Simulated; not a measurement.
# Sm2Au2Ge2, r2SCAN: a self-consistent calculation at fixed positions

Program: an electronic-structure code (development build), plane waves with its own PAW datasets. The cell is a known structure type with other elements put in, at an estimated volume. It was generated, and needn't be a real material.

## Input

Lengths are in Å, energies in eV and positions fractional. Keys for the starting density, mixing and convergence are left out.

```yaml
crystal:
  lattice:
    - [4.546867, 0.0, 0.0]
    - [-2.273433, 3.937704, 0.0]
    - [0.0, 0.0, 7.472317]
  atoms:
    - { symbol: Sm, position: [0.0, 0.0, 0.9628] }
    - { symbol: Sm, position: [0.0, 0.0, 0.4628] }
    - { symbol: Au, position: [0.3333, 0.6667, 0.25] }
    - { symbol: Au, position: [0.6666, 0.3333, 0.75] }
    - { symbol: Ge, position: [0.3333, 0.6667, 0.6705] }
    - { symbol: Ge, position: [0.6666, 0.3333, 0.1705] }
kpoints:
  mp_grid: { grid: [5, 5, 3], shift: [0.0, 0.0, 0.0] }
magnetization:
  spin_polarized: false
scf:
  occupations: { method: fermi_dirac, width: 0.0179 }
  lower_state_search: standard
hamiltonian:
  pseudopotentials: { kind: paw }
  xc: r2scan
basis:
  ecutwfc: 500
```

## Result

- Free energy: -51444.0925 eV per cell, -8574.0154 eV per atom (its zero depends on the PAW datasets)
- Energy extrapolated to zero smearing: -51444.0870 eV per cell
- Valence electrons: 98
- k-points at the start of the run: 24
- Spin: not polarised

Electrons near each atom are the smooth valence density's integral over a sphere (radii in Å: Sm 1.40, Au 1.40, Ge 1.40). The spheres may overlap, only waves up to 11 Å⁻¹ are summed, and the values aren't ionic charges.

| Atom | Electrons |
|---|---|
| Sm 1 | 13.67 |
| Sm 2 | 13.67 |
| Au 3 | 17.96 |
| Au 4 | 17.96 |
| Ge 5 | 12.97 |
| Ge 6 | 12.97 |

Long-wave Fourier components of the smooth valence density, as its integral over the cell times exp(-iG·r), in electrons:

| h k l | d, Å | Re | Im |
|---|---|---|---|
| 0 1 0 | 3.938 | -3.79 | 0.00 |
| 1 0 0 | 3.938 | -3.80 | -0.01 |
| 1 -1 0 | 3.938 | -3.80 | -0.01 |
| 0 0 2 | 3.736 | -20.7 | -8.85 |
| 0 1 1 | 3.484 | 6.91 | -8.76 |
| 0 1 -1 | 3.484 | -6.91 | -8.76 |
| 1 0 1 | 3.484 | -6.92 | 8.76 |
| 1 0 -1 | 3.484 | 6.90 | 8.77 |
| 1 -1 1 | 3.484 | 6.92 | -8.76 |
| 1 -1 -1 | 3.484 | -6.90 | -8.77 |
| 0 1 2 | 2.710 | 29.4 | 14.7 |
| 0 1 -2 | 2.710 | 29.4 | -14.7 |
| 1 0 2 | 2.710 | 29.4 | 14.7 |
| 1 0 -2 | 2.710 | 29.4 | -14.7 |

This state isn't known to be the ground state.
